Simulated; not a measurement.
# CuCoP2O6, PBE: a self-consistent calculation at fixed positions

Program: an electronic-structure code (development build), plane waves with its own PAW datasets. The cell is a crystal's, with a point defect. It was generated, and needn't be a real material.

## Input

Lengths are in Å, energies in eV and positions fractional. Keys for the starting density, mixing and convergence are left out.

```yaml
crystal:
  lattice:
    - [1.731569, -4.217791, 0.056703]
    - [2.561206, 2.018216, 3.960873]
    - [-2.642158, -2.173286, 4.104555]
  atoms:
    - { symbol: Cu, position: [0.723947, 0.921641, 0.535313] }
    - { symbol: Co, position: [0.727373, 0.289689, 0.904452] }
    - { symbol: P, position: [0.312258, 0.392877, 0.423433] }
    - { symbol: P, position: [0.124898, 0.799242, 0.028885] }
    - { symbol: O, position: [0.993703, 0.236475, 0.597119] }
    - { symbol: O, position: [0.491034, 0.260704, 0.266522] }
    - { symbol: O, position: [0.509871, 0.526221, 0.595784] }
    - { symbol: O, position: [0.219583, 0.539714, 0.141681] }
    - { symbol: O, position: [0.96372, 0.656682, 0.872223] }
    - { symbol: O, position: [0.939763, 0.974341, 0.143644] }
kpoints:
  mp_grid: { grid: [4, 4, 4], shift: [0.0, 0.5, 0.5] }
magnetization:
  spin_polarized: false
scf:
  occupations: { method: fermi_dirac }
  lower_state_search: "off"
hamiltonian:
  pseudopotentials: { kind: paw }
  xc: pbe
basis:
  ecutwfc: 420
```

## Result

- Free energy: -16662.1419 eV per cell, -1666.2142 eV per atom (its zero depends on the PAW datasets)
- Energy extrapolated to zero smearing: -16662.0306 eV per cell
- Valence electrons: 82
- k-points at the start of the run: 32
- Spin: not polarised

Electrons near each atom are the smooth valence density's integral over a sphere (radii in Å: Cu 1.40, Co 1.39, P 1.39, O 0.95). The spheres may overlap, only waves up to 11 Å⁻¹ are summed, and the values aren't ionic charges.

| Atom | Electrons |
|---|---|
| Cu 1 | 18.41 |
| Co 2 | 16.52 |
| P 3 | 9.54 |
| P 4 | 9.34 |
| O 5 | 5.90 |
| O 6 | 6.07 |
| O 7 | 5.81 |
| O 8 | 5.99 |
| O 9 | 6.00 |
| O 10 | 5.92 |

Long-wave Fourier components of the smooth valence density, as its integral over the cell times exp(-iG·r), in electrons:

| h k l | d, Å | Re | Im |
|---|---|---|---|
| 0 0 1 | 5.102 | -2.75 | 6.44 |
| 0 1 0 | 4.929 | 1.70 | -8.54 |
| 1 0 0 | 4.370 | 1.89 | 24.2 |
| 0 1 1 | 4.030 | -10.8 | -9.04 |
| 1 0 1 | 3.790 | -5.31 | -2.75 |
| 1 -1 0 | 3.674 | 0.15 | 10.0 |
| 0 1 -1 | 3.201 | -13.3 | -4.55 |
| 1 -1 1 | 3.024 | -20.2 | -29.9 |
| 1 0 -1 | 2.989 | 23.3 | -7.38 |
| 1 1 1 | 2.985 | 26.3 | -0.45 |
| 1 1 0 | 2.976 | 10.1 | 21.1 |
| 1 -1 -1 | 2.940 | -18.6 | -15.4 |
| 0 0 2 | 2.551 | 14.9 | -4.84 |
| 0 1 2 | 2.509 | 18.3 | -2.74 |

This state isn't known to be the ground state.
